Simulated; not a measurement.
# SeO2Gd2, PBE +U: a self-consistent calculation at fixed positions

Program: an electronic-structure code (development build), plane waves with its own PAW datasets. The cell is disordered. It was generated, and needn't be a real material.

## Input

Lengths are in Å, energies in eV and positions fractional. Keys for the starting density, mixing and convergence are left out.

```yaml
crystal:
  lattice:
    - [4.595178, -0.356581, 1.04807]
    - [0.877319, 4.537601, 0.77443]
    - [0.363673, -0.499735, 4.730596]
  atoms:
    - { symbol: Se, position: [0.671026, 0.319353, 0.127061], spin: 0.0 }
    - { symbol: O, position: [0.424099, 0.808905, 0.397408], spin: 0.0 }
    - { symbol: O, position: [0.417515, 0.367154, 0.569419], spin: 0.0 }
    - { symbol: Gd, position: [0.245628, 0.955738, 0.939692], spin: 7.0 }
    - { symbol: Gd, position: [0.894169, 0.583244, 0.544624], spin: 7.0 }
kpoints:
  mp_grid: { grid: [4, 4, 4], shift: [0.0, 0.0, 0.0] }
magnetization:
  spin_polarized: true
scf:
  occupations: { method: tetrahedron }
  lower_state_search: "off"
hamiltonian:
  pseudopotentials: { kind: paw }
  xc: pbe
  hubbard:
    projectors: all-electron-ortho-atomic
    sites: [{ species: Gd, l: f, u_eff: 4.67 }]
basis:
  ecutwfc: 420
```

## Result

- Free energy: -25269.4460 eV per cell, -5053.8892 eV per atom (its zero depends on the PAW datasets)
- Valence electrons: 64
- k-points at the start of the run: 36
- Spin: collinear
- Total spin moment of the cell: about 14.0 μB

Electrons near each atom are the smooth valence density's integral over a sphere (radii in Å: Se 1.40, O 0.95, Gd 1.40). The spheres may overlap, only waves up to 11 Å⁻¹ are summed, and the values aren't ionic charges. The spin moments are the program's own, from other spheres that don't overlap.

| Atom | Electrons | Spin moment, μB |
|---|---|---|
| Se 1 | 15.05 | -0.08 |
| O 2 | 5.51 | -0.23 |
| O 3 | 5.54 | -0.20 |
| Gd 4 | 15.61 | 7.01 |
| Gd 5 | 15.61 | 7.01 |

Long-wave Fourier components of the smooth valence density, as its integral over the cell times exp(-iG·r), in electrons:

| h k l | d, Å | Re | Im |
|---|---|---|---|
| 0 1 0 | 4.633 | -5.97 | -0.59 |
| 0 0 1 | 4.545 | -0.25 | -1.64 |
| 1 0 0 | 4.469 | -4.74 | 1.43 |
| 1 0 1 | 3.794 | 4.45 | 1.03 |
| 1 1 0 | 3.446 | 5.37 | -12.1 |
| 0 1 1 | 3.303 | 11.5 | -7.96 |
| 0 1 -1 | 3.190 | 22.6 | -12.3 |
| 1 1 1 | 3.158 | 19.9 | -17.6 |
| 1 -1 0 | 3.027 | -12.2 | -27.0 |
| 1 0 -1 | 2.801 | -12.4 | -11.3 |
| 1 -1 1 | 2.755 | -1.77 | -0.68 |
| 1 1 -1 | 2.462 | 16.2 | 1.53 |
| 1 -1 -1 | 2.336 | -5.36 | -11.3 |
| 1 0 2 | 2.321 | 18.8 | -2.93 |

This state isn't known to be the ground state.
